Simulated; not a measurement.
# Pb6O2F2Cl4H2, PBE: a self-consistent calculation at fixed positions

Program: an electronic-structure code (development build), plane waves with its own PAW datasets. The cell is a stack of two films. It was generated, and needn't be a real material.

## Input

Lengths are in Å, energies in eV and positions fractional. Keys for the starting density, mixing and convergence are left out.

```yaml
crystal:
  lattice:
    - [7.193193, 0.015385, 0.200202]
    - [0.012733, 5.874533, -0.101603]
    - [0.248308, -0.152268, 8.532468]
  atoms:
    - { symbol: Pb, position: [0.116458, 0.424014, 0.274974] }
    - { symbol: Pb, position: [0.292822, 0.87108, 0.552643] }
    - { symbol: Pb, position: [0.65593, 0.421584, 0.416197] }
    - { symbol: Pb, position: [0.491071, 0.844312, 0.122371] }
    - { symbol: O, position: [0.410595, 0.645432, 0.340496] }
    - { symbol: O, position: [0.239922, 0.623527, 0.028096] }
    - { symbol: F, position: [0.386681, 0.108828, 0.320581] }
    - { symbol: F, position: [0.23254, 0.165464, 0.037885] }
    - { symbol: Cl, position: [0.724823, 0.3927, 0.0437] }
    - { symbol: Cl, position: [0.914012, 0.860119, 0.325455] }
    - { symbol: Pb, position: [0.039992, 0.281174, 0.869436] }
    - { symbol: Pb, position: [0.754971, 0.743345, 0.842319] }
    - { symbol: H, position: [0.849993, 0.514096, 0.679525] }
    - { symbol: H, position: [0.890138, 0.969757, 0.683182] }
    - { symbol: Cl, position: [0.598953, 0.243142, 0.844951] }
    - { symbol: Cl, position: [0.19635, 0.750128, 0.851886] }
kpoints:
  mp_grid: { grid: [3, 3, 2], shift: [0.0, 0.0, 0.5] }
magnetization:
  spin_polarized: false
scf:
  occupations: { method: fermi_dirac }
  lower_state_search: "off"
hamiltonian:
  pseudopotentials: { kind: paw }
  xc: pbe
basis:
  ecutwfc: 420
```

## Result

- Free energy: -78535.9535 eV per cell, -4908.4971 eV per atom (its zero depends on the PAW datasets)
- Energy extrapolated to zero smearing: -78535.8672 eV per cell
- Valence electrons: 140
- k-points at the start of the run: 9
- Spin: not polarised

Electrons near each atom are the smooth valence density's integral over a sphere (radii in Å: Pb 1.40, O 0.95, F 0.96, Cl 1.28, H 0.66). The spheres may overlap, only waves up to 11 Å⁻¹ are summed, and the values aren't ionic charges.

| Atom | Electrons |
|---|---|
| Pb 1 | 11.78 |
| Pb 2 | 11.84 |
| Pb 3 | 11.79 |
| Pb 4 | 11.90 |
| O 5 | 5.58 |
| O 6 | 5.60 |
| F 7 | 6.66 |
| F 8 | 6.68 |
| Cl 9 | 6.37 |
| Cl 10 | 6.14 |
| Pb 11 | 11.88 |
| Pb 12 | 12.01 |
| H 13 | 0.61 |
| H 14 | 0.58 |
| Cl 15 | 6.31 |
| Cl 16 | 6.45 |

Long-wave Fourier components of the smooth valence density, as its integral over the cell times exp(-iG·r), in electrons:

| h k l | d, Å | Re | Im |
|---|---|---|---|
| 0 0 1 | 8.518 | 16.0 | -12.6 |
| 1 0 0 | 7.184 | -7.15 | -12.5 |
| 0 1 0 | 5.872 | -8.00 | 7.01 |
| 1 0 1 | 5.653 | -4.60 | 13.7 |
| 1 0 -1 | 5.344 | 18.2 | -11.8 |
| 0 1 -1 | 4.916 | 1.59 | -11.3 |
| 0 1 1 | 4.757 | -4.06 | 2.31 |
| 1 1 0 | 4.559 | -6.15 | -22.9 |
| 1 -1 0 | 4.534 | -10.9 | -0.32 |
| 0 0 2 | 4.259 | -0.06 | 28.9 |
| 1 -1 1 | 4.111 | 7.72 | 20.4 |
| 1 1 1 | 4.035 | -16.0 | 3.70 |
| 1 1 -1 | 4.005 | -16.6 | -6.43 |
| 1 -1 -1 | 3.901 | -2.91 | 13.6 |

This state isn't known to be the ground state.
